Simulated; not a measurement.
# I2O2F2, r2SCAN: a self-consistent calculation at fixed positions

Program: an electronic-structure code (development build), plane waves with its own PAW datasets. The cell is a known structure type with other elements put in, then strained and with its atoms displaced. It was generated, and needn't be a real material.

## Input

Lengths are in Å, energies in eV and positions fractional. Keys for the starting density, mixing and convergence are left out.

```yaml
crystal:
  lattice:
    - [3.834996, 0.011744, 0.02865]
    - [0.010179, 3.321868, -0.019537]
    - [0.056948, -0.044808, 7.613659]
  atoms:
    - { symbol: I, position: [0.999607, 0.528476, 0.117816] }
    - { symbol: I, position: [0.508102, 0.950442, 0.886155] }
    - { symbol: O, position: [0.03178, 0.033758, 0.980936] }
    - { symbol: O, position: [0.486642, 0.493341, 0.036811] }
    - { symbol: F, position: [0.997073, 0.988658, 0.352563] }
    - { symbol: F, position: [0.545339, 0.482584, 0.661794] }
kpoints:
  mp_grid: { grid: [5, 5, 3], shift: [0.5, 0.0, 0.5] }
magnetization:
  spin_polarized: false
scf:
  occupations: { method: fermi_dirac, width: 0.0211 }
  lower_state_search: "off"
hamiltonian:
  pseudopotentials: { kind: paw }
  xc: r2scan
basis:
  ecutwfc: 500
```

## Result

- Free energy: -17794.0572 eV per cell, -2965.6762 eV per atom (its zero depends on the PAW datasets)
- Energy extrapolated to zero smearing: -17794.0551 eV per cell
- Valence electrons: 60
- k-points at the start of the run: 38
- Spin: not polarised

Electrons near each atom are the smooth valence density's integral over a sphere (radii in Å: I 1.40, O 0.95, F 0.96). The spheres may overlap, only waves up to 11 Å⁻¹ are summed, and the values aren't ionic charges.

| Atom | Electrons |
|---|---|
| I 1 | 15.72 |
| I 2 | 15.61 |
| O 3 | 6.02 |
| O 4 | 6.01 |
| F 5 | 6.62 |
| F 6 | 6.63 |

Long-wave Fourier components of the smooth valence density, as its integral over the cell times exp(-iG·r), in electrons:

| h k l | d, Å | Re | Im |
|---|---|---|---|
| 0 0 1 | 7.613 | 26.1 | -0.55 |
| 1 0 0 | 3.835 | 0.22 | 1.06 |
| 0 0 2 | 3.806 | 7.71 | -0.63 |
| 1 0 1 | 3.446 | -2.32 | -24.2 |
| 1 0 -1 | 3.404 | 0.88 | 20.6 |
| 0 1 0 | 3.322 | -0.40 | 3.84 |
| 0 1 -1 | 3.058 | -0.55 | -2.77 |
| 0 1 1 | 3.031 | -0.44 | 8.02 |
| 1 0 2 | 2.722 | 1.37 | -7.55 |
| 1 0 -2 | 2.681 | -0.25 | 4.26 |
| 0 0 3 | 2.538 | 6.52 | -2.03 |
| 1 1 0 | 2.518 | 0.43 | -2.16 |
| 0 1 -2 | 2.518 | 3.19 | -28.4 |
| 1 -1 0 | 2.503 | 0.78 | -0.47 |

This state isn't known to be the ground state.
